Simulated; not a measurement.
# IrBaIn3, a composed functional: a self-consistent calculation at fixed positions

Program: an electronic-structure code (development build), plane waves with its own PAW datasets. The cell is a known structure type with other elements put in, at an estimated volume. It was generated, and needn't be a real material.

## Input

Lengths are in Å, energies in eV and positions fractional. Keys for the starting density, mixing and convergence are left out.

```yaml
crystal:
  lattice:
    - [4.93959444, 0.0, 0.0]
    - [0.0, 4.93959444, 0.0]
    - [0.0, 0.0, 4.93959444]
  atoms:
    - { symbol: Ir, position: [0.0, 0.0, 0.0], spin: 1.0 }
    - { symbol: Ba, position: [0.5, 0.5, 0.5] }
    - { symbol: In, position: [0.5, 0.0, 0.0] }
    - { symbol: In, position: [0.0, 0.5, 0.0] }
    - { symbol: In, position: [0.0, 0.0, 0.5] }
kpoints:
  mp_grid: { grid: [2, 2, 2], shift: [0, 0, 0] }
magnetization:
  spin_polarized: true
scf:
  occupations: { method: fermi_dirac }
hamiltonian:
  pseudopotentials: { kind: paw }
  xc:
    exchange: hjs_pbesol
    correlation: pbesol
    exx: { coeff: 0.159, omega: 0.3 }
basis:
  ecutwfc: 420
```

## Result

The hybrid ran on the mesh above. Its free energy and density were then corrected to a 4×4×4 mesh, by adding the change that a PBEsol run showed between the two meshes.

- Free energy: -34325.0540 eV per cell, -6865.0108 eV per atom (its zero depends on the PAW datasets)
- Valence electrons: 66
- k-points at the start of the run: 4
- Spin: collinear, with every site's spin moment under 0.01 μB

Electrons near each atom are the smooth valence density's integral over a sphere (radii in Å: Ir 1.40, Ba 1.40, In 1.40). The spheres may overlap, only waves up to 11 Å⁻¹ are summed, and the values aren't ionic charges.

| Atom | Electrons |
|---|---|
| Ir 1 | 16.52 |
| Ba 2 | 7.44 |
| In 3 | 11.74 |
| In 4 | 11.74 |
| In 5 | 11.74 |

Long-wave Fourier components of the smooth valence density, as its integral over the cell times exp(-iG·r), in electrons:

| h k l | d, Å | Re | Im |
|---|---|---|---|
| 0 0 1 | 4.940 | 17.9 | 0.00 |
| 0 1 0 | 4.940 | 17.9 | 0.00 |
| 1 0 0 | 4.940 | 17.9 | 0.00 |
| 0 1 1 | 3.493 | 7.28 | 0.00 |
| 0 1 -1 | 3.493 | 7.28 | 0.00 |
| 1 0 1 | 3.493 | 7.28 | 0.00 |
| 1 0 -1 | 3.493 | 7.28 | 0.00 |
| 1 1 0 | 3.493 | 7.28 | 0.00 |
| 1 -1 0 | 3.493 | 7.28 | 0.00 |
| 1 1 1 | 2.852 | -15.1 | 0.00 |
| 1 1 -1 | 2.852 | -15.1 | 0.00 |
| 1 -1 1 | 2.852 | -15.1 | 0.00 |
| 1 -1 -1 | 2.852 | -15.1 | 0.00 |
| 0 0 2 | 2.470 | 28.6 | 0.00 |

This state isn't known to be the ground state.
